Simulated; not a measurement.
# Nd2Co2Mg3, PBE: a self-consistent calculation at fixed positions

Program: an electronic-structure code (development build), plane waves with its own PAW datasets. The cell is a known structure type with other elements put in, then strained and with its atoms displaced. It was generated, and needn't be a real material.

## Input

Lengths are in Å, energies in eV and positions fractional. Keys for the starting density, mixing and convergence are left out.

```yaml
crystal:
  lattice:
    - [3.985832, -0.008153, 0.071848]
    - [2.014638, -10.92203, -0.038401]
    - [-0.066061, -0.025648, -3.732927]
  atoms:
    - { symbol: Nd, position: [0.188938, 0.654198, 0.989726] }
    - { symbol: Nd, position: [0.812232, 0.353182, 0.99932] }
    - { symbol: Co, position: [0.271616, 0.434521, 0.516812] }
    - { symbol: Co, position: [0.709418, 0.575883, 0.507505] }
    - { symbol: Mg, position: [0.423163, 0.166033, 0.512275] }
    - { symbol: Mg, position: [0.581474, 0.835554, 0.48986] }
    - { symbol: Mg, position: [0.985904, 0.004014, 0.99538] }
kpoints:
  mp_grid: { grid: [5, 2, 5], shift: [0.0, 0.5, 0.5] }
magnetization:
  spin_polarized: false
scf:
  occupations: { method: fermi_dirac }
  lower_state_search: "off"
hamiltonian:
  pseudopotentials: { kind: paw }
  xc: pbe
basis:
  ecutwfc: 420
```

## Result

- Free energy: -30683.2340 eV per cell, -4383.3191 eV per atom (its zero depends on the PAW datasets)
- Energy extrapolated to zero smearing: -30682.6629 eV per cell
- Valence electrons: 92
- k-points at the start of the run: 25
- Spin: not polarised

Electrons near each atom are the smooth valence density's integral over a sphere (radii in Å: Nd 1.40, Co 1.39, Mg 1.40). The spheres may overlap, only waves up to 11 Å⁻¹ are summed, and the values aren't ionic charges.

| Atom | Electrons |
|---|---|
| Nd 1 | 11.59 |
| Nd 2 | 11.57 |
| Co 3 | 16.64 |
| Co 4 | 16.65 |
| Mg 5 | 8.86 |
| Mg 6 | 8.87 |
| Mg 7 | 8.80 |

Long-wave Fourier components of the smooth valence density, as its integral over the cell times exp(-iG·r), in electrons:

| h k l | d, Å | Re | Im |
|---|---|---|---|
| 0 1 0 | 10.917 | -25.9 | 1.04 |
| 0 2 0 | 5.459 | 12.9 | -1.32 |
| 1 1 0 | 3.922 | -3.47 | 0.34 |
| 1 0 0 | 3.916 | -5.01 | 0.55 |
| 0 0 1 | 3.731 | -19.0 | 3.05 |
| 0 3 0 | 3.639 | 1.28 | -0.80 |
| 0 1 1 | 3.545 | 16.0 | -2.74 |
| 0 1 -1 | 3.516 | 14.4 | 1.15 |
| 1 2 0 | 3.501 | 9.58 | 0.97 |
| 1 -1 0 | 3.488 | 8.09 | 2.07 |
| 0 2 1 | 3.100 | -5.37 | 2.14 |
| 0 2 -1 | 3.061 | -6.83 | -0.40 |
| 1 3 0 | 2.950 | 4.67 | 0.00 |
| 1 -2 0 | 2.937 | 6.54 | -1.43 |

This state isn't known to be the ground state.
